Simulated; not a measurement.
# Sb4Lu2, revPBE: a self-consistent calculation at fixed positions

Program: an electronic-structure code (development build), plane waves with its own PAW datasets. The cell is a known structure type with other elements put in, at an estimated volume, with no exact symmetry. It was generated, and needn't be a real material.

## Input

Lengths are in Å, energies in eV and positions fractional. Keys for the starting density, mixing and convergence are left out.

```yaml
crystal:
  lattice:
    - [-0.03987912, 3.64451691, -0.04785059]
    - [5.24638565, -1.87847149, -0.11756497]
    - [-0.78454644, 1.92763728, -7.45676161]
  atoms:
    - { symbol: Sb, position: [0.175868, 0.258166, 0.955246] }
    - { symbol: Sb, position: [0.846609, 0.732166, 0.040235] }
    - { symbol: Lu, position: [0.857637, 0.397246, 0.687895] }
    - { symbol: Lu, position: [0.160378, 0.607298, 0.310421] }
    - { symbol: Sb, position: [0.602436, 0.808511, 0.610109] }
    - { symbol: Sb, position: [0.386356, 0.194859, 0.396584] }
kpoints:
  mp_grid: { grid: [5, 4, 3], shift: [0.5, 0.5, 0.0] }
magnetization:
  spin_polarized: false
scf:
  occupations: { method: methfessel_paxton, width: 0.1205 }
  lower_state_search: "off"
hamiltonian:
  pseudopotentials: { kind: paw }
  xc: revpbe
basis:
  ecutwfc: 420
```

## Result

- Free energy: -55445.7794 eV per cell, -9240.9632 eV per atom (its zero depends on the PAW datasets)
- Energy extrapolated to zero smearing: -55445.7785 eV per cell
- Valence electrons: 110
- k-points at the start of the run: 30
- Spin: not polarised

Electrons near each atom are the smooth valence density's integral over a sphere (radii in Å: Sb 1.40, Lu 1.40). The spheres may overlap, only waves up to 11 Å⁻¹ are summed, and the values aren't ionic charges.

| Atom | Electrons |
|---|---|
| Sb 1 | 13.22 |
| Sb 2 | 13.23 |
| Lu 3 | 23.20 |
| Lu 4 | 23.17 |
| Sb 5 | 13.25 |
| Sb 6 | 13.26 |

Long-wave Fourier components of the smooth valence density, as its integral over the cell times exp(-iG·r), in electrons:

| h k l | d, Å | Re | Im |
|---|---|---|---|
| 0 0 1 | 7.449 | -12.5 | 0.73 |
| 0 1 0 | 5.213 | -27.6 | 0.33 |
| 0 1 -1 | 4.430 | -11.9 | 0.19 |
| 0 1 1 | 4.128 | 19.8 | 0.46 |
| 0 0 2 | 3.724 | -5.07 | 0.00 |
| 1 -1 1 | 3.408 | 19.0 | -2.35 |
| 1 -1 0 | 3.333 | -13.2 | 0.18 |
| 1 0 1 | 3.332 | -17.4 | 1.11 |
| 1 0 0 | 3.332 | 15.9 | -2.42 |
| 0 1 -2 | 3.144 | 9.00 | -1.37 |
| 0 1 2 | 2.928 | 29.6 | -0.48 |
| 1 -1 2 | 2.908 | 40.6 | -0.95 |
| 1 0 2 | 2.817 | 27.0 | -0.92 |
| 1 0 -1 | 2.815 | 38.8 | -0.51 |

This state isn't known to be the ground state.
